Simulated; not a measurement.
# N2CaC, PBE with spin-orbit coupling: a self-consistent calculation at fixed positions

Program: an electronic-structure code (development build), plane waves with its own PAW datasets. The cell matches entry 4124626 of the Crystallography Open Database, at 1.006 times its volume per atom.

## Input

Lengths are in Å, energies in eV and positions fractional. Keys for the starting density, mixing and convergence are left out.

```yaml
crystal:
  lattice:
    - [5.41139693, 0.0, 0.0]
    - [4.15022077, 3.4725836, 0.0]
    - [4.15022077, 1.50727447, 3.12841876]
  atoms:
    - { symbol: "N", position: [0.422, 0.422, 0.422] }
    - { symbol: "N", position: [0.578, 0.578, 0.578] }
    - { symbol: Ca, position: [0.0, 0.0, 0.0] }
    - { symbol: C, position: [0.5, 0.5, 0.5] }
kpoints:
  mp_grid: { grid: [6, 6, 6], shift: [0.5, 0.5, 0.5] }
magnetization:
  noncollinear: true
  spin_orbit: true
scf:
  occupations: { method: cold, width: 0.0416 }
hamiltonian:
  pseudopotentials: { kind: paw_fr }
  xc: pbe
basis:
  ecutwfc: 420
```

## Result

- Free energy: -2838.8605 eV per cell, -709.7151 eV per atom (its zero depends on the PAW datasets)
- Energy extrapolated to zero smearing: -2838.8605 eV per cell
- Valence electrons: 24
- k-points at the start of the run: 28
- Spin: spinor wavefunctions, with every site's spin moment under 0.01 μB

Electrons near each atom are the smooth valence density's integral over a sphere (radii in Å: N 1.02, Ca 1.40, C 1.06). The spheres may overlap, only waves up to 11 Å⁻¹ are summed, and the values aren't ionic charges.

| Atom | Electrons |
|---|---|
| N 1 | 5.50 |
| N 2 | 5.50 |
| Ca 3 | 8.47 |
| C 4 | 5.74 |

Long-wave Fourier components of the smooth valence density, as its integral over the cell times exp(-iG·r), in electrons:

| h k l | d, Å | Re | Im |
|---|---|---|---|
| 1 1 1 | 4.973 | 3.73 | 0.00 |
| 0 0 1 | 3.128 | -2.87 | 0.00 |
| 0 1 0 | 3.128 | -2.87 | 0.00 |
| 1 0 0 | 3.128 | -2.87 | 0.00 |
| 0 1 1 | 2.941 | 11.5 | 0.00 |
| 1 0 1 | 2.941 | 11.5 | 0.00 |
| 1 1 0 | 2.941 | 11.5 | 0.00 |
| 2 2 2 | 2.487 | 0.63 | 0.00 |
| 1 1 2 | 2.429 | 4.10 | 0.00 |
| 1 2 1 | 2.429 | 4.10 | 0.00 |
| 2 1 1 | 2.429 | 4.10 | 0.00 |
| 2 1 2 | 2.182 | 6.53 | 0.00 |
| 1 2 2 | 2.182 | 6.53 | 0.00 |
| 2 2 1 | 2.182 | 6.53 | 0.00 |

This state isn't known to be the ground state.
